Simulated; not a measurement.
# Br8PdSi2, a composed functional +U: a self-consistent calculation at fixed positions

Program: an electronic-structure code (development build), plane waves with its own PAW datasets. The cell is a known structure type with other elements put in, at an estimated volume. It was generated, and needn't be a real material.

## Input

Lengths are in Å, energies in eV and positions fractional. Keys for the starting density, mixing and convergence are left out.

```yaml
crystal:
  lattice:
    - [6.388222, 4.071925, 0.0]
    - [6.388222, -4.071925, 0.0]
    - [0.567044, 0.0, -7.253481]
  atoms:
    - { symbol: Br, position: [0.32913, 0.90189, 0.84934] }
    - { symbol: Br, position: [0.09811, 0.67087, 0.15066] }
    - { symbol: Br, position: [0.67087, 0.09811, 0.15066] }
    - { symbol: Br, position: [0.90189, 0.32913, 0.84934] }
    - { symbol: Br, position: [0.38762, 0.38762, 0.7043] }
    - { symbol: Br, position: [0.61238, 0.61238, 0.2957] }
    - { symbol: Pd, position: [0.0, 0.0, 0.0] }
    - { symbol: Br, position: [0.166, 0.166, 0.3671] }
    - { symbol: Br, position: [0.834, 0.834, 0.6329] }
    - { symbol: Si, position: [0.21083, 0.21083, 0.6681] }
    - { symbol: Si, position: [0.78917, 0.78917, 0.3319] }
kpoints:
  mp_grid: { grid: [3, 3, 3], shift: [0.5, 0.5, 0.5] }
magnetization:
  spin_polarized: false
scf:
  occupations: { method: fermi_dirac }
  lower_state_search: "off"
hamiltonian:
  pseudopotentials: { kind: paw }
  xc: { exchange: r2scan, correlation: pbe }
  hubbard:
    projectors: all-electron-ortho-atomic
    sites: [{ species: Pd, l: d, u: 1.76, j: 0.51 }]
basis:
  ecutwfc: 500
```

## Result

- Free energy: -30607.3868 eV per cell, -2782.4897 eV per atom (its zero depends on the PAW datasets)
- Energy extrapolated to zero smearing: -30607.2583 eV per cell
- Valence electrons: 82
- k-points at the start of the run: 10
- Spin: not polarised

Electrons near each atom are the smooth valence density's integral over a sphere (radii in Å: Br 1.40, Pd 1.40, Si 1.40). The spheres may overlap, only waves up to 11 Å⁻¹ are summed, and the values aren't ionic charges.

| Atom | Electrons |
|---|---|
| Br 1 | 6.14 |
| Br 2 | 6.14 |
| Br 3 | 6.14 |
| Br 4 | 6.14 |
| Br 5 | 6.10 |
| Br 6 | 6.10 |
| Pd 7 | 17.40 |
| Br 8 | 6.09 |
| Br 9 | 6.09 |
| Si 10 | 3.22 |
| Si 11 | 3.22 |

Eigenvalues of the Hubbard occupation matrices (for one spin):

- Pd 7 4d: 0.78 0.96 0.97 0.99 0.99

Long-wave Fourier components of the smooth valence density, as its integral over the cell times exp(-iG·r), in electrons:

| h k l | d, Å | Re | Im |
|---|---|---|---|
| 0 0 1 | 7.253 | 16.1 | 0.00 |
| 0 1 0 | 6.861 | 18.9 | 0.00 |
| 1 0 0 | 6.861 | 18.9 | 0.00 |
| 1 1 0 | 6.369 | 10.2 | 0.00 |
| 0 1 1 | 5.092 | 21.8 | 0.00 |
| 1 0 1 | 5.092 | 21.8 | 0.00 |
| 1 1 1 | 4.982 | 23.3 | 0.00 |
| 0 1 -1 | 4.883 | 9.41 | 0.00 |
| 1 0 -1 | 4.883 | 9.41 | 0.00 |
| 1 1 -1 | 4.611 | 18.6 | 0.00 |
| 1 -1 0 | 4.072 | 19.3 | 0.00 |
| 1 2 0 | 3.765 | 5.96 | 0.00 |
| 2 1 0 | 3.765 | 5.96 | 0.00 |
| 0 0 2 | 3.627 | -0.09 | 0.00 |

This state isn't known to be the ground state.
